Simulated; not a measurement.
# AgRuSc2, a composed functional: a self-consistent calculation at fixed positions

Program: an electronic-structure code (development build), plane waves with its own PAW datasets. The cell is a known structure type with other elements put in, then strained and with its atoms displaced. It was generated, and needn't be a real material.

## Input

Lengths are in Å, energies in eV and positions fractional. Keys for the starting density, mixing and convergence are left out.

```yaml
crystal:
  lattice:
    - [3.131839, -0.020428, 0.032038]
    - [-0.020428, 3.154089, -0.049246]
    - [0.068411, -0.105155, 6.585133]
  atoms:
    - { symbol: Ag, position: [0.032418, 0.972957, 0.509645] }
    - { symbol: Ru, position: [0.970002, 0.958056, 0.962116] }
    - { symbol: Sc, position: [0.47544, 0.54202, 0.239594] }
    - { symbol: Sc, position: [0.424193, 0.441585, 0.780957] }
kpoints:
  mp_grid: { grid: [4, 4, 2], shift: [0, 0, 0] }
magnetization:
  spin_polarized: false
scf:
  occupations: { method: fermi_dirac }
hamiltonian:
  pseudopotentials: { kind: paw }
  xc: { preset: r2scan0, exx: 0.173 }
basis:
  ecutwfc: 500
```

## Result

The hybrid ran on the mesh above. Its free energy and density were then corrected to a 6×6×3 mesh, by adding the change that an r2SCAN run showed between the two meshes.

- Free energy: -17774.3186 eV per cell, -4443.5796 eV per atom (its zero depends on the PAW datasets)
- Valence electrons: 57
- k-points at the start of the run: 20
- Spin: not polarised

Electrons near each atom are the smooth valence density's integral over a sphere (radii in Å: Ag 1.40, Ru 1.40, Sc 1.40). The spheres may overlap, only waves up to 11 Å⁻¹ are summed, and the values aren't ionic charges.

| Atom | Electrons |
|---|---|
| Ag 1 | 18.40 |
| Ru 2 | 15.51 |
| Sc 3 | 9.64 |
| Sc 4 | 10.15 |

Long-wave Fourier components of the smooth valence density, as its integral over the cell times exp(-iG·r), in electrons:

| h k l | d, Å | Re | Im |
|---|---|---|---|
| 0 0 1 | 6.582 | -0.82 | 4.32 |
| 0 0 2 | 3.291 | 9.71 | 4.95 |
| 0 1 0 | 3.153 | 10.3 | 4.22 |
| 1 0 0 | 3.131 | 10.5 | -4.79 |
| 0 1 -1 | 2.879 | -7.78 | -3.08 |
| 1 0 1 | 2.850 | -2.95 | 7.02 |
| 0 1 1 | 2.809 | -1.82 | 2.97 |
| 1 0 -1 | 2.805 | -5.96 | 0.07 |
| 0 1 -2 | 2.313 | 24.5 | 2.80 |
| 1 0 2 | 2.292 | 24.3 | 3.00 |
| 1 0 -2 | 2.246 | 23.9 | 0.91 |
| 0 1 2 | 2.242 | 24.0 | 4.39 |
| 1 -1 0 | 2.236 | 24.6 | -1.62 |
| 1 1 0 | 2.208 | 23.1 | 5.54 |

This state isn't known to be the ground state.
